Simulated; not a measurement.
# Os4Cr12, PBE: a self-consistent calculation at fixed positions

Program: an electronic-structure code (development build), plane waves with its own PAW datasets. The cell is a slab in vacuum. It was generated, and needn't be a real material.

## Input

Lengths are in Å, energies in eV and positions fractional. Keys for the starting density, mixing and convergence are left out.

```yaml
crystal:
  lattice:
    - [6.675236, 0.0, 0.0]
    - [-0.046493, -4.678024, 0.0]
    - [0.0, 0.0, 17.604543]
  atoms:
    - { symbol: Os, position: [0.072613, 0.009236, 0.016078], spin: 2.0 }
    - { symbol: Os, position: [0.537113, 0.031746, 0.211735], spin: 2.0 }
    - { symbol: Os, position: [0.580775, 0.503281, 0.01697], spin: 2.0 }
    - { symbol: Os, position: [0.018893, 0.523977, 0.212605], spin: 2.0 }
    - { symbol: Cr, position: [0.686615, 0.496582, 0.170287], spin: 3.0 }
    - { symbol: Cr, position: [0.2103, 0.49142, 0.3521], spin: 3.0 }
    - { symbol: Cr, position: [0.681688, 0.019112, 0.076332], spin: 3.0 }
    - { symbol: Cr, position: [0.194192, 0.028059, 0.267512], spin: 3.0 }
    - { symbol: Cr, position: [0.934425, 0.494883, 0.069331], spin: 3.0 }
    - { symbol: Cr, position: [0.442153, 0.516163, 0.246579], spin: 3.0 }
    - { symbol: Cr, position: [0.947429, 0.97572, 0.168847], spin: 3.0 }
    - { symbol: Cr, position: [0.440773, 0.024541, 0.358905], spin: 3.0 }
    - { symbol: Cr, position: [0.301802, 0.73356, 0.117461], spin: 3.0 }
    - { symbol: Cr, position: [0.817669, 0.773298, 0.31279], spin: 3.0 }
    - { symbol: Cr, position: [0.307408, 0.25339, 0.133158], spin: 3.0 }
    - { symbol: Cr, position: [0.830924, 0.250767, 0.308982], spin: 3.0 }
kpoints:
  mp_grid: { grid: [3, 4, 1], shift: [0.5, 0.5, 0.0] }
magnetization:
  spin_polarized: true
scf:
  occupations: { method: fermi_dirac }
hamiltonian:
  pseudopotentials: { kind: paw }
  xc: pbe
basis:
  ecutwfc: 420
```

## Result

- Free energy: -86053.8379 eV per cell, -5378.3649 eV per atom (its zero depends on the PAW datasets)
- Energy extrapolated to zero smearing: -86053.4456 eV per cell
- Valence electrons: 232
- k-points at the start of the run: 6
- Spin: collinear

Electrons near each atom are the smooth valence density's integral over a sphere (radii in Å: Os 1.40, Cr 1.40). The spheres may overlap, only waves up to 11 Å⁻¹ are summed, and the values aren't ionic charges. The spin moments are the program's own, from other spheres that don't overlap.

| Atom | Electrons | Spin moment, μB |
|---|---|---|
| Os 1 | 14.50 | -0.01 |
| Os 2 | 15.25 | 0.00 |
| Os 3 | 14.55 | -0.27 |
| Os 4 | 15.27 | 0.00 |
| Cr 5 | 14.13 | 0.11 |
| Cr 6 | 13.14 | 2.91 |
| Cr 7 | 13.43 | 1.46 |
| Cr 8 | 13.74 | -1.55 |
| Cr 9 | 13.48 | 1.46 |
| Cr 10 | 14.01 | -0.72 |
| Cr 11 | 13.84 | 0.10 |
| Cr 12 | 13.17 | 2.78 |
| Cr 13 | 13.64 | 0.56 |
| Cr 14 | 13.47 | 2.09 |
| Cr 15 | 13.92 | -0.25 |
| Cr 16 | 13.57 | -1.97 |

Long-wave Fourier components of the smooth valence density, as its integral over the cell times exp(-iG·r), in electrons:

| h k l | d, Å | Re | Im |
|---|---|---|---|
| 0 0 1 | 17.605 | 67.8 | -165 |
| 0 0 2 | 8.802 | -47.2 | -43.4 |
| 1 0 0 | 6.675 | 0.83 | 0.15 |
| 1 0 1 | 6.241 | 1.48 | 10.3 |
| 1 0 -1 | 6.241 | 6.93 | 8.77 |
| 0 0 3 | 5.868 | 19.1 | -3.57 |
| 1 0 2 | 5.319 | 8.30 | 3.71 |
| 1 0 -2 | 5.319 | -4.69 | 6.06 |
| 0 1 0 | 4.678 | -0.39 | -4.84 |
| 0 1 1 | 4.521 | -7.64 | 0.87 |
| 0 1 -1 | 4.521 | 0.20 | 0.89 |
| 1 0 3 | 4.407 | 4.28 | 5.86 |
| 1 0 -3 | 4.407 | 7.73 | 2.63 |
| 0 0 4 | 4.401 | 0.79 | -29.1 |

A later search on this cell and these settings reached a state 13 meV per atom lower, so the state above isn't the ground state.
